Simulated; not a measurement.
# O2Na2H2, a composed functional: a self-consistent calculation at fixed positions

Program: an electronic-structure code (development build), plane waves with its own PAW datasets. The cell matches entry 8104275 of the Crystallography Open Database, at 1.032 times its volume per atom.

## Input

Lengths are in Å, energies in eV and positions fractional. Keys for the starting density, mixing and convergence are left out.

```yaml
crystal:
  lattice:
    - [3.470779, 0.0, 0.0]
    - [0.0, 3.464715, 0.0]
    - [1.390282, 0.0, 5.769326]
  atoms:
    - { symbol: O, position: [0.937, 0.25, 0.227] }
    - { symbol: O, position: [0.063, 0.75, 0.773] }
    - { symbol: Na, position: [0.491, 0.25, 0.829] }
    - { symbol: Na, position: [0.509, 0.75, 0.171] }
    - { symbol: H, position: [0.668, 0.25, 0.386] }
    - { symbol: H, position: [0.332, 0.75, 0.614] }
kpoints:
  mp_grid: { grid: [3, 3, 2], shift: [0, 0, 0] }
magnetization:
  spin_polarized: false
scf:
  occupations: { method: fermi_dirac, width: 0.094 }
hamiltonian:
  pseudopotentials: { kind: paw }
  xc: { exchange: pbe, correlation: pbe, exx: { coeff: 0.126 } }
basis:
  ecutwfc: 420
```

## Result

The hybrid ran on the mesh above. Its free energy and density were then corrected to a 5×5×3 mesh, by adding the change that a PBE run showed between the two meshes.

- Free energy: -4140.1885 eV per cell, -690.0314 eV per atom (its zero depends on the PAW datasets)
- Valence electrons: 32
- k-points at the start of the run: 8
- Spin: not polarised

Electrons near each atom are the smooth valence density's integral over a sphere (radii in Å: O 0.95, Na 1.40, H 0.66). The spheres may overlap, only waves up to 11 Å⁻¹ are summed, and the values aren't ionic charges.

| Atom | Electrons |
|---|---|
| O 1 | 5.62 |
| O 2 | 5.62 |
| Na 3 | 8.34 |
| Na 4 | 8.34 |
| H 5 | 0.72 |
| H 6 | 0.72 |

Long-wave Fourier components of the smooth valence density, as its integral over the cell times exp(-iG·r), in electrons:

| h k l | d, Å | Re | Im |
|---|---|---|---|
| 0 0 1 | 5.769 | 8.09 | 0.00 |
| 1 0 0 | 3.374 | -5.21 | 0.00 |
| 1 0 1 | 3.265 | 0.15 | 0.00 |
| 0 1 1 | 2.970 | 2.08 | 0.00 |
| 0 1 -1 | 2.970 | -2.08 | 0.00 |
| 0 0 2 | 2.885 | -15.7 | 0.00 |
| 1 0 -1 | 2.654 | -9.02 | 0.00 |
| 1 0 2 | 2.501 | 0.61 | 0.00 |
| 1 1 0 | 2.417 | 2.99 | 0.00 |
| 1 -1 0 | 2.417 | -2.99 | 0.00 |
| 1 1 1 | 2.376 | -17.3 | 0.00 |
| 1 -1 1 | 2.376 | 17.3 | 0.00 |
| 0 1 2 | 2.217 | 8.45 | 0.00 |
| 0 1 -2 | 2.217 | -8.45 | 0.00 |

This state isn't known to be the ground state.
